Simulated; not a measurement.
# Sn6Sr2, a composed functional: a self-consistent calculation at fixed positions

Program: an electronic-structure code (development build), plane waves with its own PAW datasets. The cell is a known structure type with other elements put in, at an estimated volume. It was generated, and needn't be a real material.

## Input

Lengths are in Å, energies in eV and positions fractional. Keys for the starting density, mixing and convergence are left out.

```yaml
crystal:
  lattice:
    - [7.206243, 0.0, 0.0]
    - [-3.603121, 6.240791, 0.0]
    - [-3.603121, 2.080259, 6.03067]
  atoms:
    - { symbol: Sn, position: [0.8103, 0.75, 0.75] }
    - { symbol: Sn, position: [0.25, 0.3103, 0.75] }
    - { symbol: Sn, position: [0.6897, 0.1897, 0.75] }
    - { symbol: Sn, position: [0.1897, 0.25, 0.25] }
    - { symbol: Sn, position: [0.75, 0.6897, 0.25] }
    - { symbol: Sn, position: [0.3103, 0.8103, 0.25] }
    - { symbol: Sr, position: [0.0, 0.0, 0.0] }
    - { symbol: Sr, position: [0.5, 0.5, 0.5] }
kpoints:
  mp_grid: { grid: [3, 3, 3], shift: [0.0, 0.0, 0.0] }
magnetization:
  spin_polarized: false
scf:
  occupations: { method: gaussian, width: 0.0364 }
  lower_state_search: "off"
hamiltonian:
  pseudopotentials: { kind: paw }
  xc: { exchange: { pbe: 0.75, b88: 0.25 }, correlation: pbe }
basis:
  ecutwfc: 420
```

## Result

- Free energy: -43255.6379 eV per cell, -5406.9547 eV per atom (its zero depends on the PAW datasets)
- Energy extrapolated to zero smearing: -43255.6355 eV per cell
- Valence electrons: 104
- k-points at the start of the run: 6
- Spin: not polarised

Electrons near each atom are the smooth valence density's integral over a sphere (radii in Å: Sn 1.40, Sr 1.40). The spheres may overlap, only waves up to 11 Å⁻¹ are summed, and the values aren't ionic charges.

| Atom | Electrons |
|---|---|
| Sn 1 | 12.27 |
| Sn 2 | 12.27 |
| Sn 3 | 12.27 |
| Sn 4 | 12.27 |
| Sn 5 | 12.27 |
| Sn 6 | 12.27 |
| Sr 7 | 8.97 |
| Sr 8 | 8.97 |

Long-wave Fourier components of the smooth valence density, as the integral over the cell of the density times exp(-iG·r), in electrons:

| h k l | d, Å | Re | Im |
|---|---|---|---|
| 0 1 1 | 5.137 | 34.2 | 0.00 |
| 1 0 -1 | 5.137 | 34.2 | 0.00 |
| 1 -1 0 | 5.137 | 34.2 | 0.00 |
| 1 0 1 | 3.662 | -4.55 | 0.00 |
| 1 -1 -2 | 3.662 | -4.55 | 0.00 |
| 0 1 -1 | 3.662 | -4.55 | 0.00 |
| 2 -1 -1 | 3.603 | -9.61 | 0.00 |
| 1 1 0 | 3.603 | -9.61 | 0.00 |
| 1 -2 -1 | 3.603 | -9.61 | 0.00 |
| 1 1 1 | 3.093 | -23.6 | 0.00 |
| 2 -1 0 | 3.093 | 23.6 | 0.00 |
| 2 -1 -2 | 3.093 | -23.6 | 0.00 |
| 1 -2 0 | 3.093 | -23.6 | 0.00 |
| 1 -2 -2 | 3.093 | 23.6 | 0.00 |

This state isn't known to be the ground state.
